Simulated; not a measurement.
# Cl2N2B2H10, a composed functional: a self-consistent calculation at fixed positions

Program: an electronic-structure code (development build), plane waves with its own PAW datasets. The cell is a crystal's, with a point defect. It was generated, and needn't be a real material.

## Input

Lengths are in Å, energies in eV and positions fractional. Keys for the starting density, mixing and convergence are left out.

```yaml
crystal:
  lattice:
    - [3.348314, 3.108666, 0.007241]
    - [3.197633, -2.938145, 0.008926]
    - [-0.019997, 0.002358, -8.198816]
  atoms:
    - { symbol: Cl, position: [0.642435, 0.350049, 0.155064] }
    - { symbol: "N", position: [0.344345, 0.659653, 0.653921] }
    - { symbol: B, position: [0.847609, 0.148595, 0.976169] }
    - { symbol: B, position: [0.145288, 0.847465, 0.477355] }
    - { symbol: Cl, position: [0.097526, 0.895888, 0.045846] }
    - { symbol: "N", position: [0.899236, 0.103646, 0.547429] }
    - { symbol: H, position: [0.958439, 0.31153, 0.912481] }
    - { symbol: H, position: [0.034596, 0.680575, 0.40847] }
    - { symbol: H, position: [0.688006, 0.025787, 0.910192] }
    - { symbol: H, position: [0.315184, 0.960336, 0.404546] }
    - { symbol: H, position: [0.214009, 0.784369, 0.950154] }
    - { symbol: H, position: [0.782358, 0.222531, 0.453368] }
    - { symbol: H, position: [0.008785, 0.743144, 0.116778] }
    - { symbol: H, position: [0.980703, 0.255446, 0.614854] }
    - { symbol: H, position: [0.267537, 0.987225, 0.12082] }
    - { symbol: H, position: [0.745644, 0.012834, 0.615293] }
kpoints:
  mp_grid: { grid: [4, 4, 3], shift: [0.5, 0.5, 0.0] }
magnetization:
  spin_polarized: false
scf:
  occupations: { method: fermi_dirac }
  lower_state_search: "off"
hamiltonian:
  pseudopotentials: { kind: paw }
  xc:
    exchange: { pbe: { weight: 1.0, kappa: 1.019, mu: 0.2167 } }
    correlation: pbe
basis:
  ecutwfc: 420
```

## Result

- Free energy: -3382.2096 eV per cell, -211.3881 eV per atom (its zero depends on the PAW datasets)
- Energy extrapolated to zero smearing: -3382.0757 eV per cell
- Valence electrons: 40
- k-points at the start of the run: 24
- Spin: not polarised

Electrons near each atom are the smooth valence density's integral over a sphere (radii in Å: Cl 1.28, N 1.02, B 1.15, H 0.66). The spheres may overlap, only waves up to 11 Å⁻¹ are summed, and the values aren't ionic charges.

| Atom | Electrons |
|---|---|
| Cl 1 | 6.29 |
| N 2 | 4.36 |
| B 3 | 4.25 |
| B 4 | 3.65 |
| Cl 5 | 7.93 |
| N 6 | 5.63 |
| H 7 | 0.91 |
| H 8 | 0.91 |
| H 9 | 0.88 |
| H 10 | 0.86 |
| H 11 | 1.19 |
| H 12 | 0.90 |
| H 13 | 1.27 |
| H 14 | 1.08 |
| H 15 | 1.11 |
| H 16 | 0.98 |

Long-wave Fourier components of the smooth valence density, as its integral over the cell times exp(-iG·r), in electrons:

| h k l | d, Å | Re | Im |
|---|---|---|---|
| 0 0 1 | 8.199 | 2.03 | -1.58 |
| 1 0 0 | 4.554 | 6.92 | 0.21 |
| 0 1 0 | 4.329 | 6.90 | 0.11 |
| 0 0 2 | 4.099 | 10.4 | -10.8 |
| 1 0 -1 | 3.986 | -2.33 | 1.16 |
| 1 0 1 | 3.977 | 2.28 | 1.94 |
| 0 1 -1 | 3.834 | 2.54 | -1.58 |
| 0 1 1 | 3.822 | -2.19 | -1.03 |
| 1 1 0 | 3.270 | 18.9 | 0.28 |
| 1 0 -2 | 3.051 | 8.38 | -0.86 |
| 1 0 2 | 3.043 | 8.77 | 1.40 |
| 1 1 -1 | 3.042 | -0.02 | 0.27 |
| 1 1 1 | 3.032 | 0.41 | 0.44 |
| 1 -1 0 | 3.020 | -4.15 | -0.39 |

This state isn't known to be the ground state.
